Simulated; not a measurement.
# Ru2F6, PBE: a self-consistent calculation at fixed positions

Program: an electronic-structure code (development build), plane waves with its own PAW datasets. The cell is disordered. It was generated, and needn't be a real material.

## Input

Lengths are in Å, energies in eV and positions fractional. Keys for the starting density, mixing and convergence are left out.

```yaml
crystal:
  lattice:
    - [5.340563, -0.059044, 0.026742]
    - [-0.04064, 4.284638, -0.498562]
    - [0.050677, 0.568358, 4.437739]
  atoms:
    - { symbol: Ru, position: [0.567028, 0.4483, 0.082216] }
    - { symbol: Ru, position: [0.044908, 0.175607, 0.294356] }
    - { symbol: F, position: [0.439385, 0.923011, 0.331524] }
    - { symbol: F, position: [0.149694, 0.709835, 0.94959] }
    - { symbol: F, position: [0.442956, 0.941455, 0.86617] }
    - { symbol: F, position: [0.786243, 0.005334, 0.740081] }
    - { symbol: F, position: [0.484008, 0.247065, 0.586178] }
    - { symbol: F, position: [0.603515, 0.674669, 0.586837] }
kpoints:
  mp_grid: { grid: [4, 4, 4], shift: [0.5, 0.5, 0.5] }
magnetization:
  spin_polarized: false
scf:
  occupations: { method: fermi_dirac }
  lower_state_search: "off"
hamiltonian:
  pseudopotentials: { kind: paw }
  xc: pbe
basis:
  ecutwfc: 420
```

## Result

- Free energy: -16584.1275 eV per cell, -2073.0159 eV per atom (its zero depends on the PAW datasets)
- Energy extrapolated to zero smearing: -16583.8684 eV per cell
- Valence electrons: 74
- k-points at the start of the run: 32
- Spin: not polarised

Electrons near each atom are the smooth valence density's integral over a sphere (radii in Å: Ru 1.40, F 0.96). The spheres may overlap, only waves up to 11 Å⁻¹ are summed, and the values aren't ionic charges.

| Atom | Electrons |
|---|---|
| Ru 1 | 14.30 |
| Ru 2 | 14.26 |
| F 3 | 6.60 |
| F 4 | 6.53 |
| F 5 | 6.58 |
| F 6 | 6.55 |
| F 7 | 6.58 |
| F 8 | 6.57 |

Long-wave Fourier components of the smooth valence density, as its integral over the cell times exp(-iG·r), in electrons:

| h k l | d, Å | Re | Im |
|---|---|---|---|
| 1 0 0 | 5.339 | -17.5 | 1.38 |
| 0 0 1 | 4.473 | 3.39 | -4.10 |
| 0 1 0 | 4.312 | 7.09 | -4.46 |
| 1 0 1 | 3.455 | -6.90 | -10.2 |
| 1 0 -1 | 3.404 | 6.52 | 4.20 |
| 1 -1 0 | 3.390 | 4.77 | 1.45 |
| 1 1 0 | 3.321 | 7.80 | -9.20 |
| 0 1 1 | 3.123 | -18.4 | 9.07 |
| 0 1 -1 | 3.087 | 2.62 | 1.58 |
| 1 -1 1 | 2.702 | -5.18 | -12.7 |
| 1 -1 -1 | 2.701 | -6.62 | -0.69 |
| 1 1 1 | 2.690 | -5.32 | 0.55 |
| 2 0 0 | 2.670 | 20.3 | -10.3 |
| 1 1 -1 | 2.643 | 25.4 | 8.62 |

This state isn't known to be the ground state.
